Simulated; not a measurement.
# Sb2Au2Na4, r2SCAN: a self-consistent calculation at fixed positions

Program: an electronic-structure code (development build), plane waves with its own PAW datasets. The cell is a known structure type with other elements put in, at an estimated volume, with no exact symmetry. It was generated, and needn't be a real material.

## Input

Lengths are in Å, energies in eV and positions fractional. Keys for the starting density, mixing and convergence are left out.

```yaml
crystal:
  lattice:
    - [4.65566198, 3.79449139, 0.02945508]
    - [4.6116397, -3.74047248, -0.01496781]
    - [-0.00911942, -0.03431279, -5.82948998]
  atoms:
    - { symbol: Sb, position: [0.225618, 0.766529, 0.751131] }
    - { symbol: Sb, position: [0.822866, 0.209543, 0.23329] }
    - { symbol: Au, position: [0.488049, 0.479854, 0.961453] }
    - { symbol: Au, position: [0.492252, 0.505645, 0.467829] }
    - { symbol: Na, position: [0.646094, 0.872467, 0.792383] }
    - { symbol: Na, position: [0.372405, 0.011738, 0.200028] }
    - { symbol: Na, position: [0.01413, 0.631786, 0.208724] }
    - { symbol: Na, position: [0.981527, 0.295124, 0.764525] }
kpoints:
  mp_grid: { grid: [3, 3, 3], shift: [0.5, 0.0, 0.0] }
magnetization:
  spin_polarized: false
scf:
  occupations: { method: fermi_dirac, width: 0.1428 }
  lower_state_search: "off"
hamiltonian:
  pseudopotentials: { kind: paw }
  xc: r2scan
basis:
  ecutwfc: 500
```

## Result

- Free energy: -45282.9684 eV per cell, -5660.3710 eV per atom (its zero depends on the PAW datasets)
- Energy extrapolated to zero smearing: -45282.9552 eV per cell
- Valence electrons: 104
- k-points at the start of the run: 14
- Spin: not polarised

Electrons near each atom are the smooth valence density's integral over a sphere (radii in Å: Sb 1.40, Au 1.40, Na 1.40). The spheres may overlap, only waves up to 11 Å⁻¹ are summed, and the values aren't ionic charges.

| Atom | Electrons |
|---|---|
| Sb 1 | 13.42 |
| Sb 2 | 13.20 |
| Au 3 | 18.03 |
| Au 4 | 17.90 |
| Na 5 | 8.33 |
| Na 6 | 8.24 |
| Na 7 | 8.28 |
| Na 8 | 8.26 |

Long-wave Fourier components of the smooth valence density, as the integral over the cell of the density times exp(-iG·r), in electrons:

| h k l | d, Å | Re | Im |
|---|---|---|---|
| 1 0 0 | 5.880 | -20.0 | -2.39 |
| 0 0 1 | 5.829 | 8.68 | 1.04 |
| 0 1 0 | 5.813 | -22.6 | 2.20 |
| 1 1 0 | 4.633 | 34.6 | -4.21 |
| 1 0 -1 | 4.163 | -8.45 | 3.44 |
| 0 1 1 | 4.131 | -11.9 | -2.82 |
| 1 0 1 | 4.117 | 9.34 | -2.61 |
| 0 1 -1 | 4.101 | 17.2 | 0.05 |
| 1 -1 0 | 3.767 | -2.26 | 8.10 |
| 1 1 -1 | 3.632 | -7.97 | -0.20 |
| 1 1 1 | 3.622 | 0.03 | 3.76 |
| 1 -1 -1 | 3.181 | 9.59 | -7.22 |
| 1 -1 1 | 3.147 | -16.7 | 4.40 |
| 2 0 0 | 2.940 | 20.3 | 7.77 |

This state isn't known to be the ground state.
